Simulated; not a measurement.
# Rb2ReCl4, PBE: a self-consistent calculation at fixed positions

Program: an electronic-structure code (development build), plane waves with its own PAW datasets. The cell is a known structure type with other elements put in, at an estimated volume. It was generated, and needn't be a real material.

## Input

Lengths are in Å, energies in eV and positions fractional. Keys for the starting density, mixing and convergence are left out.

```yaml
crystal:
  lattice:
    - [0.0, 5.186326, 0.0]
    - [5.186326, 0.0, 0.0]
    - [2.593163, 2.593163, -8.551627]
  atoms:
    - { symbol: Rb, position: [0.35, 0.35, 0.3] }
    - { symbol: Rb, position: [0.65, 0.65, 0.7] }
    - { symbol: Re, position: [0.0, 0.0, 0.0] }
    - { symbol: Cl, position: [0.15, 0.15, 0.7] }
    - { symbol: Cl, position: [0.85, 0.85, 0.3] }
    - { symbol: Cl, position: [0.0, 0.5, 0.0] }
    - { symbol: Cl, position: [0.5, 0.0, 0.0] }
kpoints:
  mp_grid: { grid: [4, 4, 2], shift: [0.5, 0.5, 0.0] }
magnetization:
  spin_polarized: false
scf:
  occupations: { method: fermi_dirac }
  lower_state_search: "off"
hamiltonian:
  pseudopotentials: { kind: paw }
  xc: pbe
basis:
  ecutwfc: 420
```

## Result

- Free energy: -21726.7596 eV per cell, -3103.8228 eV per atom (its zero depends on the PAW datasets)
- Energy extrapolated to zero smearing: -21726.6413 eV per cell
- Valence electrons: 61
- k-points at the start of the run: 12
- Spin: not polarised

Electrons near each atom are the smooth valence density's integral over a sphere (radii in Å: Rb 1.40, Re 1.40, Cl 1.28). The spheres may overlap, only waves up to 11 Å⁻¹ are summed, and the values aren't ionic charges.

| Atom | Electrons |
|---|---|
| Rb 1 | 7.42 |
| Rb 2 | 7.42 |
| Re 3 | 13.25 |
| Cl 4 | 6.21 |
| Cl 5 | 6.21 |
| Cl 6 | 6.22 |
| Cl 7 | 6.22 |

Long-wave Fourier components of the smooth valence density, as its integral over the cell times exp(-iG·r), in electrons:

| h k l | d, Å | Re | Im |
|---|---|---|---|
| 0 0 1 | 8.552 | 17.9 | 0.00 |
| 0 1 0 | 4.963 | 10.7 | 0.00 |
| 0 1 1 | 4.963 | 10.7 | 0.00 |
| 1 0 0 | 4.963 | 10.7 | 0.00 |
| 1 0 1 | 4.963 | 10.7 | 0.00 |
| 0 0 2 | 4.276 | 3.10 | 0.00 |
| 0 1 2 | 3.836 | 11.4 | 0.00 |
| 0 1 -1 | 3.836 | 11.4 | 0.00 |
| 1 0 2 | 3.836 | 11.4 | 0.00 |
| 1 0 -1 | 3.836 | 11.4 | 0.00 |
| 1 1 1 | 3.667 | 20.2 | 0.00 |
| 1 -1 0 | 3.667 | 20.2 | 0.00 |
| 1 1 0 | 3.370 | -4.52 | 0.00 |
| 1 1 2 | 3.370 | -4.52 | 0.00 |

This state isn't known to be the ground state.
